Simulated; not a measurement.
# LaHg5, r2SCAN: a self-consistent calculation at fixed positions

Program: an electronic-structure code (development build), plane waves with its own PAW datasets. The cell is a known structure type with other elements put in, at an estimated volume. It was generated, and needn't be a real material.

## Input

Lengths are in Å, energies in eV and positions fractional. Keys for the starting density, mixing and convergence are left out.

```yaml
crystal:
  lattice:
    - [6.376814, 0.0, 0.0]
    - [-3.188407, 5.522488, 0.0]
    - [0.0, 0.0, 4.967367]
  atoms:
    - { symbol: La, position: [0.0, 0.0, 0.0] }
    - { symbol: Hg, position: [0.3333, 0.6667, 0.0] }
    - { symbol: Hg, position: [0.6666, 0.3333, 0.0] }
    - { symbol: Hg, position: [0.5, 0.0, 0.5] }
    - { symbol: Hg, position: [0.5, 0.5, 0.5] }
    - { symbol: Hg, position: [0.0, 0.5, 0.5] }
kpoints:
  mp_grid: { grid: [3, 3, 4], shift: [0.0, 0.0, 0.0] }
magnetization:
  spin_polarized: false
scf:
  occupations: { method: fermi_dirac, width: 0.0139 }
  lower_state_search: "off"
hamiltonian:
  pseudopotentials: { kind: paw }
  xc: r2scan
basis:
  ecutwfc: 500
```

## Result

- Free energy: -75404.4897 eV per cell, -12567.4150 eV per atom (its zero depends on the PAW datasets)
- Energy extrapolated to zero smearing: -75404.4868 eV per cell
- Valence electrons: 111
- k-points at the start of the run: 12
- Spin: not polarised

Electrons near each atom are the smooth valence density's integral over a sphere (radii in Å: La 1.40, Hg 1.40). The spheres may overlap, only waves up to 11 Å⁻¹ are summed, and the values aren't ionic charges.

| Atom | Electrons |
|---|---|
| La 1 | 8.01 |
| Hg 2 | 18.57 |
| Hg 3 | 18.57 |
| Hg 4 | 18.54 |
| Hg 5 | 18.54 |
| Hg 6 | 18.54 |

Long-wave Fourier components of the smooth valence density, as its integral over the cell times exp(-iG·r), in electrons:

| h k l | d, Å | Re | Im |
|---|---|---|---|
| 0 1 0 | 5.522 | -26.8 | 0.00 |
| 1 0 0 | 5.522 | -26.8 | -0.01 |
| 1 -1 0 | 5.522 | -26.8 | -0.01 |
| 0 0 1 | 4.967 | -9.70 | 0.00 |
| 0 1 1 | 3.693 | 5.20 | 0.00 |
| 0 1 -1 | 3.693 | 5.20 | 0.00 |
| 1 0 1 | 3.693 | 5.19 | 0.00 |
| 1 0 -1 | 3.693 | 5.19 | 0.00 |
| 1 -1 1 | 3.693 | 5.19 | 0.00 |
| 1 -1 -1 | 3.693 | 5.19 | 0.00 |
| 1 1 0 | 3.188 | 17.4 | 0.01 |
| 1 -2 0 | 3.188 | 17.4 | 0.01 |
| 2 -1 0 | 3.188 | 17.4 | 0.02 |
| 0 2 0 | 2.761 | 26.6 | 0.00 |

This state isn't known to be the ground state.
